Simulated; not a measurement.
# Ir4Er6Si4, a composed functional: a self-consistent calculation at fixed positions

Program: an electronic-structure code (development build), plane waves with its own PAW datasets. The cell is a known structure type with other elements put in, then strained and with its atoms displaced. It was generated, and needn't be a real material.

## Input

Lengths are in Å, energies in eV and positions fractional. Keys for the starting density, mixing and convergence are left out.

```yaml
crystal:
  lattice:
    - [3.995088, 0.001062, -0.02626]
    - [1.996171, -5.177416, -0.044979]
    - [0.085092, -0.079824, -12.976995]
  atoms:
    - { symbol: Ir, position: [0.821143, 0.374863, 0.750792] }
    - { symbol: Ir, position: [0.182098, 0.6248, 0.247569] }
    - { symbol: Er, position: [0.523231, 0.96859, 0.755358] }
    - { symbol: Er, position: [0.473259, 0.044687, 0.253143] }
    - { symbol: Si, position: [0.954756, 0.123881, 0.910291] }
    - { symbol: Si, position: [0.078807, 0.882324, 0.41128] }
    - { symbol: Si, position: [0.052999, 0.883794, 0.093464] }
    - { symbol: Si, position: [0.931894, 0.124981, 0.587761] }
    - { symbol: Ir, position: [0.504747, 0.996519, 0.000737] }
    - { symbol: Ir, position: [0.495225, 0.007164, 0.500358] }
    - { symbol: Er, position: [0.22245, 0.544083, 0.897532] }
    - { symbol: Er, position: [0.787649, 0.456925, 0.396688] }
    - { symbol: Er, position: [0.770955, 0.44426, 0.097922] }
    - { symbol: Er, position: [0.219631, 0.538908, 0.602627] }
kpoints:
  mp_grid: { grid: [5, 4, 2], shift: [0.5, 0.5, 0.5] }
magnetization:
  spin_polarized: false
scf:
  occupations: { method: fermi_dirac }
  lower_state_search: standard
hamiltonian:
  pseudopotentials: { kind: paw }
  xc: { exchange: r2scan, correlation: pbe }
basis:
  ecutwfc: 500
```

## Result

- Free energy: -122923.3245 eV per cell, -8780.2375 eV per atom (its zero depends on the PAW datasets)
- Energy extrapolated to zero smearing: -122922.2191 eV per cell
- Valence electrons: 216
- k-points at the start of the run: 20
- Spin: not polarised

Electrons near each atom are the smooth valence density's integral over a sphere (radii in Å: Ir 1.40, Er 1.40, Si 1.40). The spheres may overlap, only waves up to 11 Å⁻¹ are summed, and the values aren't ionic charges.

| Atom | Electrons |
|---|---|
| Ir 1 | 16.22 |
| Ir 2 | 16.20 |
| Er 3 | 20.04 |
| Er 4 | 20.04 |
| Si 5 | 3.94 |
| Si 6 | 3.88 |
| Si 7 | 3.93 |
| Si 8 | 3.91 |
| Ir 9 | 16.28 |
| Ir 10 | 16.30 |
| Er 11 | 20.05 |
| Er 12 | 20.05 |
| Er 13 | 20.04 |
| Er 14 | 20.05 |

Long-wave Fourier components of the smooth valence density, as its integral over the cell times exp(-iG·r), in electrons:

| h k l | d, Å | Re | Im |
|---|---|---|---|
| 0 0 1 | 12.975 | 0.99 | 0.28 |
| 0 0 2 | 6.488 | -11.2 | 1.94 |
| 0 1 0 | 5.178 | -19.3 | -3.83 |
| 0 1 1 | 4.829 | 2.55 | 0.01 |
| 0 1 -1 | 4.789 | -2.15 | 0.91 |
| 0 0 3 | 4.325 | -0.10 | -0.40 |
| 0 1 2 | 4.071 | -7.56 | 1.43 |
| 0 1 -2 | 4.023 | -5.04 | -0.95 |
| 1 0 0 | 3.728 | -27.8 | -0.71 |
| 1 1 0 | 3.726 | -35.3 | 1.11 |
| 1 1 1 | 3.598 | -9.33 | -1.28 |
| 1 0 1 | 3.590 | 8.56 | 1.47 |
| 1 0 -1 | 3.576 | -11.5 | 1.09 |
| 1 1 -1 | 3.566 | 14.8 | 1.11 |

This state isn't known to be the ground state.
